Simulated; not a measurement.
# Ni2O2, r2SCAN: a self-consistent calculation at fixed positions

Program: an electronic-structure code (development build), plane waves with its own PAW datasets. The cell is a known structure type with other elements put in, at an estimated volume. It was generated, and needn't be a real material.

## Input

Lengths are in Å, energies in eV and positions fractional. Keys for the starting density, mixing and convergence are left out.

```yaml
crystal:
  lattice:
    - [4.19189613, 2.09594806, 2.09594806]
    - [2.09594806, 4.19189613, 2.09594806]
    - [2.09594806, 2.09594806, 4.19189613]
  atoms:
    - { symbol: Ni, position: [0.0, 0.0, 0.0], spin: 2.0 }
    - { symbol: Ni, position: [0.5, 0.5, 0.5], spin: -2.0 }
    - { symbol: O, position: [0.25, 0.25, 0.25] }
    - { symbol: O, position: [0.75, 0.75, 0.75] }
kpoints:
  mp_grid: { grid: [7, 7, 7], shift: [0.5, 0.5, 0.5] }
magnetization:
  spin_polarized: true
scf:
  occupations: { method: gaussian, width: 0.0135 }
hamiltonian:
  pseudopotentials: { kind: paw }
  xc: r2scan
basis:
  ecutwfc: 500
```

## Result

- Free energy: -12827.2053 eV per cell, -3206.8013 eV per atom (its zero depends on the PAW datasets)
- Energy extrapolated to zero smearing: -12827.2053 eV per cell
- Valence electrons: 48
- k-points at the start of the run: 44
- Spin: collinear
- Total spin moment of the cell: about 0.0 μB

Electrons near each atom are the smooth valence density's integral over a sphere (radii in Å: Ni 1.38, O 0.95). The spheres may overlap, only waves up to 11 Å⁻¹ are summed, and the values aren't ionic charges. The spin moments are the program's own, from other spheres that don't overlap.

| Atom | Electrons | Spin moment, μB |
|---|---|---|
| Ni 1 | 17.60 | 1.58 |
| Ni 2 | 17.60 | -1.58 |
| O 3 | 5.73 | 0.00 |
| O 4 | 5.73 | 0.00 |

Long-wave Fourier components of the smooth valence density, as its integral over the cell times exp(-iG·r), in electrons:

| h k l | d, Å | Re | Im |
|---|---|---|---|
| 1 0 1 | 2.420 | 16.5 | 0.00 |
| 0 1 1 | 2.420 | 16.5 | 0.00 |
| 1 1 0 | 2.420 | 16.5 | 0.00 |
| 2 2 2 | 2.420 | 16.5 | 0.00 |
| 1 1 2 | 2.096 | 28.2 | 0.00 |
| 1 2 1 | 2.096 | 28.2 | 0.00 |
| 2 1 1 | 2.096 | 28.2 | 0.00 |
| 0 1 -1 | 1.482 | 19.0 | 0.00 |
| 1 0 -1 | 1.482 | 19.0 | 0.00 |
| 1 -1 0 | 1.482 | 19.0 | 0.00 |
| 3 2 3 | 1.482 | 19.0 | 0.00 |
| 2 3 3 | 1.482 | 19.0 | 0.00 |
| 3 3 2 | 1.482 | 19.0 | 0.00 |
| 0 0 2 | 1.264 | 10.1 | 0.00 |

This state isn't known to be the ground state.
